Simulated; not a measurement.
# YB6, a composed functional: a self-consistent calculation at fixed positions

Program: an electronic-structure code (development build), plane waves with its own PAW datasets. The cell is a known structure type with other elements put in, then strained and with its atoms displaced. It was generated, and needn't be a real material.

## Input

Lengths are in Å, energies in eV and positions fractional. Keys for the starting density, mixing and convergence are left out.

```yaml
crystal:
  lattice:
    - [4.153203, -0.00148, 0.000235]
    - [-0.00148, 4.14203, 0.000551]
    - [0.000235, 0.000551, 4.146096]
  atoms:
    - { symbol: "Y", position: [0.001062, 0.003373, 0.972097] }
    - { symbol: B, position: [0.491201, 0.485431, 0.190872] }
    - { symbol: B, position: [0.514212, 0.486146, 0.801897] }
    - { symbol: B, position: [0.217848, 0.504351, 0.522741] }
    - { symbol: B, position: [0.784113, 0.507282, 0.507427] }
    - { symbol: B, position: [0.49319, 0.20547, 0.503578] }
    - { symbol: B, position: [0.509757, 0.789325, 0.512649] }
kpoints:
  mp_grid: { grid: [4, 4, 4], shift: [0.5, 0.0, 0.5] }
magnetization:
  spin_polarized: false
scf:
  occupations: { method: fermi_dirac }
  lower_state_search: "off"
hamiltonian:
  pseudopotentials: { kind: paw }
  xc: { exchange: { b88: 0.21, rpbe: 0.79 }, correlation: pbesol }
basis:
  ecutwfc: 420
```

## Result

- Free energy: -4811.2729 eV per cell, -687.3247 eV per atom (its zero depends on the PAW datasets)
- Energy extrapolated to zero smearing: -4811.2537 eV per cell
- Valence electrons: 29
- k-points at the start of the run: 32
- Spin: not polarised

Electrons near each atom are the smooth valence density's integral over a sphere (radii in Å: Y 1.40, B 1.15). The spheres may overlap, only waves up to 11 Å⁻¹ are summed, and the values aren't ionic charges.

| Atom | Electrons |
|---|---|
| Y 1 | 8.72 |
| B 2 | 3.53 |
| B 3 | 3.83 |
| B 4 | 3.62 |
| B 5 | 3.65 |
| B 6 | 3.66 |
| B 7 | 3.66 |

Long-wave Fourier components of the smooth valence density, as its integral over the cell times exp(-iG·r), in electrons:

| h k l | d, Å | Re | Im |
|---|---|---|---|
| 1 0 0 | 4.153 | -0.30 | 0.06 |
| 0 0 1 | 4.146 | 0.12 | 1.91 |
| 0 1 0 | 4.142 | -0.11 | -0.35 |
| 1 0 1 | 2.934 | 6.15 | 0.72 |
| 1 0 -1 | 2.934 | 6.26 | -0.84 |
| 1 -1 0 | 2.934 | 6.66 | -0.24 |
| 1 1 0 | 2.932 | 6.32 | 0.08 |
| 0 1 1 | 2.931 | 5.94 | 0.30 |
| 0 1 -1 | 2.930 | 6.08 | -0.94 |
| 1 -1 -1 | 2.395 | 5.28 | -0.65 |
| 1 -1 1 | 2.395 | 5.23 | 0.65 |
| 1 1 1 | 2.394 | 5.62 | 0.60 |
| 1 1 -1 | 2.393 | 5.38 | -0.72 |
| 2 0 0 | 2.077 | 4.42 | -0.10 |

This state isn't known to be the ground state.
